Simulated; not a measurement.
# BaEu2O5Ni, r2SCAN: a self-consistent calculation at fixed positions

Program: an electronic-structure code (development build), plane waves with its own PAW datasets. The cell is a crystal's, with a point defect. It was generated, and needn't be a real material.

## Input

Lengths are in Å, energies in eV and positions fractional. Keys for the starting density, mixing and convergence are left out.

```yaml
crystal:
  lattice:
    - [0.064307, 6.046957, 0.004856]
    - [3.950503, 0.04176, -0.065953]
    - [2.107263, 3.039583, -5.872793]
  atoms:
    - { symbol: Ba, position: [0.953456, 0.986911, 0.00147] }
    - { symbol: Eu, position: [0.697883, 0.23371, 0.589416] }
    - { symbol: Eu, position: [0.277782, 0.827072, 0.431813] }
    - { symbol: O, position: [0.503336, 0.458955, 0.992296] }
    - { symbol: Ni, position: [0.118143, 0.390838, 0.279908] }
    - { symbol: O, position: [0.595062, 0.394165, 0.288542] }
    - { symbol: O, position: [0.887556, 0.677722, 0.704604] }
    - { symbol: O, position: [0.407012, 0.697675, 0.728211] }
    - { symbol: O, position: [0.478821, 0.905395, 0.008413] }
kpoints:
  mp_grid: { grid: [4, 5, 3], shift: [0.0, 0.5, 0.5] }
magnetization:
  spin_polarized: false
scf:
  occupations: { method: fermi_dirac, width: 0.0127 }
  lower_state_search: standard
hamiltonian:
  pseudopotentials: { kind: paw }
  xc: r2scan
total_charge: -1
basis:
  ecutwfc: 500
```

## Result

- Free energy: -32186.6888 eV per cell, -3576.2988 eV per atom (its zero depends on the PAW datasets)
- Energy extrapolated to zero smearing: -32186.6864 eV per cell
- Valence electrons: 93
- k-points at the start of the run: 31
- Spin: not polarised

Electrons near each atom are the smooth valence density's integral over a sphere (radii in Å: Ba 1.40, Eu 1.40, O 0.95, Ni 1.38). The spheres may overlap, only waves up to 11 Å⁻¹ are summed, and the values aren't ionic charges.

| Atom | Electrons |
|---|---|
| Ba 1 | 7.41 |
| Eu 2 | 14.86 |
| Eu 3 | 14.94 |
| O 4 | 5.38 |
| Ni 5 | 17.82 |
| O 6 | 5.62 |
| O 7 | 5.66 |
| O 8 | 5.59 |
| O 9 | 5.51 |

Long-wave Fourier components of the smooth valence density, as its integral over the cell times exp(-iG·r), in electrons:

| h k l | d, Å | Re | Im |
|---|---|---|---|
| 0 0 1 | 5.840 | -13.4 | -9.24 |
| 1 0 0 | 5.374 | -4.20 | -6.52 |
| 1 0 1 | 5.364 | -21.2 | -5.95 |
| 0 1 1 | 3.779 | -8.81 | 12.4 |
| 0 1 0 | 3.702 | -8.88 | -2.58 |
| 1 1 1 | 3.338 | -11.8 | 12.2 |
| 1 0 -1 | 3.276 | 14.0 | 10.3 |
| 1 -1 0 | 3.274 | -16.6 | 5.53 |
| 1 0 2 | 3.270 | 6.28 | 7.49 |
| 2 0 1 | 3.023 | 3.51 | 5.84 |
| 1 1 2 | 2.933 | 28.5 | -5.65 |
| 0 0 2 | 2.920 | -2.48 | 2.14 |
| 1 -1 -1 | 2.892 | 10.0 | 5.05 |
| 1 1 0 | 2.865 | 9.92 | -2.53 |

This state isn't known to be the ground state.
